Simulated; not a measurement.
# Ge4Sc2, a composed functional: a self-consistent calculation at fixed positions

Program: an electronic-structure code (development build), plane waves with its own PAW datasets. The cell is a known structure type with other elements put in, at an estimated volume. It was generated, and needn't be a real material.

## Input

Lengths are in Å, energies in eV and positions fractional. Keys for the starting density, mixing and convergence are left out.

```yaml
crystal:
  lattice:
    - [-2.082988, 3.32775, 3.981829]
    - [4.165977, 0.0, 0.0]
    - [2.082988, 3.32775, -3.981829]
  atoms:
    - { symbol: Ge, position: [0.202, 0.159, 0.884] }
    - { symbol: Ge, position: [0.616, 0.159, 0.298] }
    - { symbol: Ge, position: [0.798, 0.841, 0.116] }
    - { symbol: Ge, position: [0.384, 0.841, 0.702] }
    - { symbol: Sc, position: [0.807, 0.557, 0.693] }
    - { symbol: Sc, position: [0.193, 0.443, 0.307] }
kpoints:
  mp_grid: { grid: [2, 3, 2], shift: [0, 0, 0] }
magnetization:
  spin_polarized: false
scf:
  occupations: { method: fermi_dirac }
hamiltonian:
  pseudopotentials: { kind: paw }
  xc: { exchange: pbe, correlation: pbe, exx: { coeff: 0.334 } }
basis:
  ecutwfc: 420
```

## Result

The hybrid ran on the mesh above. Its free energy and density were then corrected to a 4×5×4 mesh, by adding the change that a PBE run showed between the two meshes.

- Free energy: -21459.1711 eV per cell, -3576.5285 eV per atom (its zero depends on the PAW datasets)
- Valence electrons: 78
- k-points at the start of the run: 6
- Spin: not polarised

Electrons near each atom are the smooth valence density's integral over a sphere (radii in Å: Ge 1.40, Sc 1.40). The spheres may overlap, only waves up to 11 Å⁻¹ are summed, and the values aren't ionic charges.

| Atom | Electrons |
|---|---|
| Ge 1 | 13.12 |
| Ge 2 | 13.12 |
| Ge 3 | 13.12 |
| Ge 4 | 13.12 |
| Sc 5 | 9.42 |
| Sc 6 | 9.42 |

Long-wave Fourier components of the smooth valence density, as its integral over the cell times exp(-iG·r), in electrons:

| h k l | d, Å | Re | Im |
|---|---|---|---|
| 1 0 0 | 5.107 | -4.66 | 0.00 |
| 0 0 1 | 5.107 | 4.66 | 0.00 |
| 1 0 -1 | 3.982 | -6.78 | 0.00 |
| 0 1 0 | 3.691 | 9.56 | 0.00 |
| 1 -1 -1 | 3.691 | 9.55 | 0.00 |
| 1 0 1 | 3.328 | 21.6 | 0.00 |
| 0 1 -1 | 2.642 | 15.9 | 0.00 |
| 1 1 0 | 2.642 | -15.9 | 0.00 |
| 1 -1 -2 | 2.642 | 16.0 | 0.00 |
| 2 -1 -1 | 2.642 | -16.0 | 0.00 |
| 2 0 0 | 2.553 | -20.3 | 0.00 |
| 0 0 2 | 2.553 | -20.3 | 0.00 |
| 0 1 2 | 2.472 | 25.5 | 0.00 |
| 1 1 1 | 2.472 | 25.4 | 0.00 |

This state isn't known to be the ground state.
